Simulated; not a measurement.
# Br4Yb2, r2SCAN: a self-consistent calculation at fixed positions

Program: an electronic-structure code (development build), plane waves with its own PAW datasets. The cell is a known structure type with other elements put in, at an estimated volume. It was generated, and needn't be a real material.

## Input

Lengths are in Å, energies in eV and positions fractional. Keys for the starting density, mixing and convergence are left out.

```yaml
crystal:
  lattice:
    - [0.0, 4.317837, 4.317837]
    - [4.317837, 0.0, 4.317837]
    - [4.317837, 4.317837, 0.0]
  atoms:
    - { symbol: Br, position: [0.625, 0.625, 0.625] }
    - { symbol: Br, position: [0.125, 0.625, 0.625] }
    - { symbol: Br, position: [0.625, 0.625, 0.125] }
    - { symbol: Br, position: [0.625, 0.125, 0.625] }
    - { symbol: Yb, position: [0.0, 0.0, 0.0] }
    - { symbol: Yb, position: [0.25, 0.25, 0.25] }
kpoints:
  mp_grid: { grid: [4, 4, 4], shift: [0.0, 0.0, 0.0] }
magnetization:
  spin_polarized: false
scf:
  occupations: { method: gaussian, width: 0.0113 }
  lower_state_search: standard
hamiltonian:
  pseudopotentials: { kind: paw }
  xc: r2scan
basis:
  ecutwfc: 500
```

## Result

- Free energy: -38785.7901 eV per cell, -6464.2984 eV per atom (its zero depends on the PAW datasets)
- Energy extrapolated to zero smearing: -38785.7895 eV per cell
- Valence electrons: 76
- k-points at the start of the run: 8
- Spin: not polarised

Electrons near each atom are the smooth valence density's integral over a sphere (radii in Å: Br 1.40, Yb 1.40). The spheres may overlap, only waves up to 11 Å⁻¹ are summed, and the values aren't ionic charges.

| Atom | Electrons |
|---|---|
| Br 1 | 6.14 |
| Br 2 | 6.14 |
| Br 3 | 6.14 |
| Br 4 | 6.14 |
| Yb 5 | 21.89 |
| Yb 6 | 21.89 |

Long-wave Fourier components of the smooth valence density, as the integral over the cell of the density times exp(-iG·r), in electrons:

| h k l | d, Å | Re | Im |
|---|---|---|---|
| 0 0 1 | 4.986 | 12.8 | -12.8 |
| 0 1 0 | 4.986 | 12.8 | -12.8 |
| 1 0 0 | 4.986 | 12.8 | -12.8 |
| 1 1 1 | 4.986 | 12.8 | 12.8 |
| 0 1 -1 | 3.053 | 33.3 | 0.00 |
| 1 0 -1 | 3.053 | 33.3 | 0.00 |
| 1 1 2 | 3.053 | 33.3 | 0.00 |
| 1 2 1 | 3.053 | 33.3 | 0.00 |
| 1 -1 0 | 3.053 | 33.3 | 0.00 |
| 2 1 1 | 3.053 | 33.3 | 0.00 |
| 0 1 2 | 2.604 | 18.2 | 18.2 |
| 0 2 1 | 2.604 | 18.2 | 18.2 |
| 1 0 2 | 2.604 | 18.2 | 18.2 |
| 1 1 -1 | 2.604 | 18.2 | -18.2 |

This state isn't known to be the ground state.
